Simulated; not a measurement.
# Cu2Sc2O4, r2SCAN +U: a self-consistent calculation at fixed positions

Program: an electronic-structure code (development build), plane waves with its own PAW datasets. The cell matches entry 4000166 of the Crystallography Open Database, at 1.008 times its volume per atom.

## Input

Lengths are in Å, energies in eV and positions fractional. Keys for the starting density, mixing and convergence are left out.

```yaml
crystal:
  lattice:
    - [3.24415802, 0.0, 0.0]
    - [-1.62207901, 2.80952486, 0.0]
    - [0.0, 0.0, 11.45285936]
  atoms:
    - { symbol: Cu, position: [0.3333, 0.6667, 0.25], spin: 1.0 }
    - { symbol: Cu, position: [0.6666, 0.3333, 0.75], spin: -1.0 }
    - { symbol: Sc, position: [0.0, 0.0, 0.0] }
    - { symbol: Sc, position: [0.0, 0.0, 0.5] }
    - { symbol: O, position: [0.3333, 0.6667, 0.08984] }
    - { symbol: O, position: [0.6666, 0.3333, 0.58984] }
    - { symbol: O, position: [0.3333, 0.6667, 0.41016] }
    - { symbol: O, position: [0.6667, 0.3334, 0.91016] }
kpoints:
  mp_grid: { grid: [6, 6, 2], shift: [0.0, 0.0, 0.5] }
magnetization:
  spin_polarized: true
scf:
  occupations: { method: fermi_dirac, width: 0.0243 }
hamiltonian:
  pseudopotentials: { kind: paw }
  xc: r2scan
  hubbard:
    projectors: all-electron-ortho-atomic
    sites: [{ species: Cu, l: d, u: 6.3, j: 0.52 }]
total_charge: -1
basis:
  ecutwfc: 500
```

## Result

- Free energy: -19815.0429 eV per cell, -2476.8804 eV per atom (its zero depends on the PAW datasets)
- Energy extrapolated to zero smearing: -19815.0389 eV per cell
- Valence electrons: 85
- k-points at the start of the run: 36
- Spin: collinear
- Total spin moment of the cell: about -0.5 μB

Electrons near each atom are the smooth valence density's integral over a sphere (radii in Å: Cu 1.40, Sc 1.40, O 0.95). The spheres may overlap, only waves up to 11 Å⁻¹ are summed, and the values aren't ionic charges. The spin moments are the program's own, from other spheres that don't overlap.

| Atom | Electrons | Spin moment, μB |
|---|---|---|
| Cu 1 | 19.13 | -0.04 |
| Cu 2 | 19.13 | -0.04 |
| Sc 3 | 9.98 | -0.04 |
| Sc 4 | 9.98 | -0.04 |
| O 5 | 5.82 | -0.01 |
| O 6 | 5.82 | -0.01 |
| O 7 | 5.82 | -0.01 |
| O 8 | 5.82 | -0.01 |

Long-wave Fourier components of the smooth valence density, as its integral over the cell times exp(-iG·r), in electrons:

| h k l | d, Å | Re | Im |
|---|---|---|---|
| 0 0 2 | 5.726 | -7.29 | 0.00 |
| 0 0 4 | 2.863 | 29.9 | 0.00 |
| 0 1 0 | 2.809 | -10.9 | 0.00 |
| 1 0 0 | 2.809 | -11.0 | -0.01 |
| 1 -1 0 | 2.809 | -11.0 | -0.01 |
| 0 1 1 | 2.729 | 32.0 | 0.00 |
| 0 1 -1 | 2.729 | -32.0 | 0.00 |
| 1 0 1 | 2.729 | -32.0 | -0.01 |
| 1 0 -1 | 2.729 | 32.0 | 0.01 |
| 1 -1 1 | 2.729 | 32.0 | 0.01 |
| 1 -1 -1 | 2.729 | -32.0 | -0.01 |
| 0 1 2 | 2.522 | 20.7 | 0.00 |
| 0 1 -2 | 2.522 | 20.7 | 0.00 |
| 1 0 2 | 2.522 | 20.7 | 0.01 |

This state isn't known to be the ground state.
